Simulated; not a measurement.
# Cu4Si2Mg2S7, PBE: a self-consistent calculation at fixed positions

Program: an electronic-structure code (development build), plane waves with its own PAW datasets. The cell is a crystal's, with a point defect. It was generated, and needn't be a real material.

## Input

Lengths are in Å, energies in eV and positions fractional. Keys for the starting density, mixing and convergence are left out.

```yaml
crystal:
  lattice:
    - [7.524241, 0.005017, 0.011406]
    - [0.004278, 6.422719, 0.006025]
    - [0.009318, 0.005773, 6.151218]
  atoms:
    - { symbol: Cu, position: [0.230731, 0.165285, 0.482914] }
    - { symbol: Cu, position: [0.245848, 0.835166, 0.008153] }
    - { symbol: Cu, position: [0.747509, 0.171526, 0.509283] }
    - { symbol: Cu, position: [0.766693, 0.798081, 0.989355] }
    - { symbol: Si, position: [0.010728, 0.323773, 0.995478] }
    - { symbol: Si, position: [0.495029, 0.663955, 0.496832] }
    - { symbol: Mg, position: [0.995866, 0.680876, 0.49039] }
    - { symbol: Mg, position: [0.495619, 0.348077, 0.989396] }
    - { symbol: S, position: [0.237771, 0.16147, 0.128649] }
    - { symbol: S, position: [0.291688, 0.840316, 0.622383] }
    - { symbol: S, position: [0.770792, 0.155639, 0.123109] }
    - { symbol: S, position: [0.757883, 0.826842, 0.617116] }
    - { symbol: S, position: [0.01706, 0.299371, 0.659225] }
    - { symbol: S, position: [0.509088, 0.678552, 0.13474] }
    - { symbol: S, position: [0.982743, 0.663837, 0.103124] }
kpoints:
  mp_grid: { grid: [3, 3, 3], shift: [0.0, 0.0, 0.0] }
magnetization:
  spin_polarized: false
scf:
  occupations: { method: fermi_dirac }
  lower_state_search: "off"
hamiltonian:
  pseudopotentials: { kind: paw }
  xc: pbe
basis:
  ecutwfc: 420
```

## Result

- Free energy: -37940.8656 eV per cell, -2529.3910 eV per atom (its zero depends on the PAW datasets)
- Energy extrapolated to zero smearing: -37940.8649 eV per cell
- Valence electrons: 146
- k-points at the start of the run: 14
- Spin: not polarised

Electrons near each atom are the smooth valence density's integral over a sphere (radii in Å: Cu 1.40, Si 1.40, Mg 1.40, S 1.32). The spheres may overlap, only waves up to 11 Å⁻¹ are summed, and the values aren't ionic charges.

| Atom | Electrons |
|---|---|
| Cu 1 | 18.83 |
| Cu 2 | 18.72 |
| Cu 3 | 18.42 |
| Cu 4 | 19.12 |
| Si 5 | 3.85 |
| Si 6 | 3.58 |
| Mg 7 | 9.25 |
| Mg 8 | 9.00 |
| S 9 | 5.64 |
| S 10 | 5.58 |
| S 11 | 5.42 |
| S 12 | 5.54 |
| S 13 | 5.66 |
| S 14 | 5.55 |
| S 15 | 5.76 |

Long-wave Fourier components of the smooth valence density, as its integral over the cell times exp(-iG·r), in electrons:

| h k l | d, Å | Re | Im |
|---|---|---|---|
| 1 0 0 | 7.524 | 9.41 | 0.23 |
| 0 1 0 | 6.423 | 24.1 | 6.43 |
| 0 0 1 | 6.151 | 4.28 | -3.32 |
| 1 1 0 | 4.888 | -1.50 | 0.60 |
| 1 -1 0 | 4.882 | 4.60 | -9.24 |
| 1 0 1 | 4.769 | -16.0 | 1.78 |
| 1 0 -1 | 4.755 | -8.00 | -2.11 |
| 0 1 1 | 4.447 | -7.60 | 39.2 |
| 0 1 -1 | 4.438 | -4.36 | 38.0 |
| 1 1 1 | 3.833 | 4.71 | 1.30 |
| 1 -1 1 | 3.825 | 4.26 | -9.39 |
| 1 -1 -1 | 3.823 | 12.8 | -5.72 |
| 1 1 -1 | 3.821 | 4.77 | 2.54 |
| 2 0 0 | 3.762 | -47.2 | 1.10 |

This state isn't known to be the ground state.
